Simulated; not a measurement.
# LiF, BLYP: a self-consistent calculation at fixed positions

Program: an electronic-structure code (development build), plane waves with its own PAW datasets. The cell matches entry 9008667 of the Crystallography Open Database, at 0.998 times its volume per atom.

## Input

Lengths are in Å, energies in eV and positions fractional. Keys for the starting density, mixing and convergence are left out.

```yaml
crystal:
  lattice:
    - [0.0, 2.00735062, 2.00735062]
    - [2.00735062, 0.0, 2.00735062]
    - [2.00735062, 2.00735062, 0.0]
  atoms:
    - { symbol: Li, position: [0.0, 0.0, 0.0] }
    - { symbol: F, position: [0.5, 0.5, 0.5] }
kpoints:
  mp_grid: { grid: [8, 8, 8], shift: [0.0, 0.0, 0.0] }
magnetization:
  spin_polarized: false
scf:
  occupations: { method: gaussian, width: 0.1497 }
  lower_state_search: "off"
hamiltonian:
  pseudopotentials: { kind: paw }
  xc: blyp
basis:
  ecutwfc: 420
```

## Result

- Free energy: -1019.1553 eV per cell, -509.5776 eV per atom (its zero depends on the PAW datasets)
- Energy extrapolated to zero smearing: -1019.1553 eV per cell
- Valence electrons: 10
- k-points at the start of the run: 29
- Spin: not polarised

Electrons near each atom are the smooth valence density's integral over a sphere (radii in Å: Li 1.40, F 0.96). The spheres may overlap, only waves up to 11 Å⁻¹ are summed, and the values aren't ionic charges.

| Atom | Electrons |
|---|---|
| Li 1 | 3.66 |
| F 2 | 6.76 |

Long-wave Fourier components of the smooth valence density, as its integral over the cell times exp(-iG·r), in electrons:

| h k l | d, Å | Re | Im |
|---|---|---|---|
| 0 0 1 | 2.318 | -3.01 | 0.00 |
| 0 1 0 | 2.318 | -3.01 | 0.00 |
| 1 0 0 | 2.318 | -3.01 | 0.00 |
| 1 1 1 | 2.318 | -3.01 | 0.00 |
| 0 1 1 | 2.007 | 5.55 | 0.00 |
| 1 0 1 | 2.007 | 5.55 | 0.00 |
| 1 1 0 | 2.007 | 5.55 | 0.00 |
| 0 1 -1 | 1.419 | 3.56 | 0.00 |
| 1 0 -1 | 1.419 | 3.56 | 0.00 |
| 1 1 2 | 1.419 | 3.56 | 0.00 |
| 1 2 1 | 1.419 | 3.56 | 0.00 |
| 1 -1 0 | 1.419 | 3.56 | 0.00 |
| 2 1 1 | 1.419 | 3.56 | 0.00 |
| 0 1 2 | 1.210 | -0.72 | 0.00 |

This state isn't known to be the ground state.
